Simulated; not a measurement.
# Bi2YIO4, r2SCAN: a self-consistent calculation at fixed positions

Program: an electronic-structure code (development build), plane waves with its own PAW datasets. The cell is a slab in vacuum. It was generated, and needn't be a real material.

## Input

Lengths are in Å, energies in eV and positions fractional. Keys for the starting density, mixing and convergence are left out.

```yaml
crystal:
  lattice:
    - [3.950513, 0.0, 0.0]
    - [-1.037325, -9.29736, 0.0]
    - [0.0, 0.0, 19.1822956]
  atoms:
    - { symbol: Bi, position: [0.496604, 0.744073, 0.55256448] }
    - { symbol: Bi, position: [0.521253, 0.257799, 0.54309553] }
    - { symbol: "Y", position: [0.023879, 0.003173, 0.44512497] }
    - { symbol: I, position: [0.949567, 0.472765, 0.44633303] }
    - { symbol: O, position: [0.462506, 0.844507, 0.45748786] }
    - { symbol: O, position: [0.006575, 0.858349, 0.54807331] }
    - { symbol: O, position: [0.447363, 0.152374, 0.44311693] }
    - { symbol: O, position: [0.940186, 0.11693, 0.55688307] }
kpoints:
  mp_grid: { grid: [5, 2, 1], shift: [0.5, 0.5, 0.0] }
magnetization:
  spin_polarized: false
scf:
  occupations: { method: cold, width: 0.0143 }
  lower_state_search: "off"
hamiltonian:
  pseudopotentials: { kind: paw }
  xc: r2scan
efield:
  axis: 3
  dipole_correction: true
basis:
  ecutwfc: 500
```

## Result

- Free energy: -38485.4572 eV per cell, -4810.6821 eV per atom (its zero depends on the PAW datasets)
- Energy extrapolated to zero smearing: -38485.4572 eV per cell
- Valence electrons: 82
- k-points at the start of the run: 5
- Spin: not polarised

Electrons near each atom are the smooth valence density's integral over a sphere (radii in Å: Bi 1.40, Y 1.40, I 1.40, O 0.95). The spheres may overlap, only waves up to 11 Å⁻¹ are summed, and the values aren't ionic charges.

| Atom | Electrons |
|---|---|
| Bi 1 | 12.74 |
| Bi 2 | 12.64 |
| Y 3 | 8.86 |
| I 4 | 15.08 |
| O 5 | 5.66 |
| O 6 | 5.63 |
| O 7 | 5.69 |
| O 8 | 5.56 |

Long-wave Fourier components of the smooth valence density, as the integral over the cell of the density times exp(-iG·r), in electrons:

| h k l | d, Å | Re | Im |
|---|---|---|---|
| 0 0 1 | 19.182 | -76.7 | -0.30 |
| 0 0 2 | 9.591 | 62.0 | 0.45 |
| 0 1 0 | 9.297 | 7.62 | -2.25 |
| 0 1 1 | 8.366 | -9.29 | 4.49 |
| 0 1 -1 | 8.366 | -5.11 | -0.31 |
| 0 1 2 | 6.676 | 9.61 | -5.97 |
| 0 1 -2 | 6.676 | 2.34 | 2.68 |
| 0 0 3 | 6.394 | -41.2 | -0.38 |
| 0 1 3 | 5.268 | -8.37 | 6.46 |
| 0 1 -3 | 5.268 | 0.16 | -4.45 |
| 0 0 4 | 4.796 | 18.6 | 0.06 |
| 0 2 0 | 4.649 | -6.19 | 4.25 |
| 0 2 1 | 4.518 | 7.26 | -16.0 |
| 0 2 -1 | 4.518 | 4.79 | 7.51 |

This state isn't known to be the ground state.
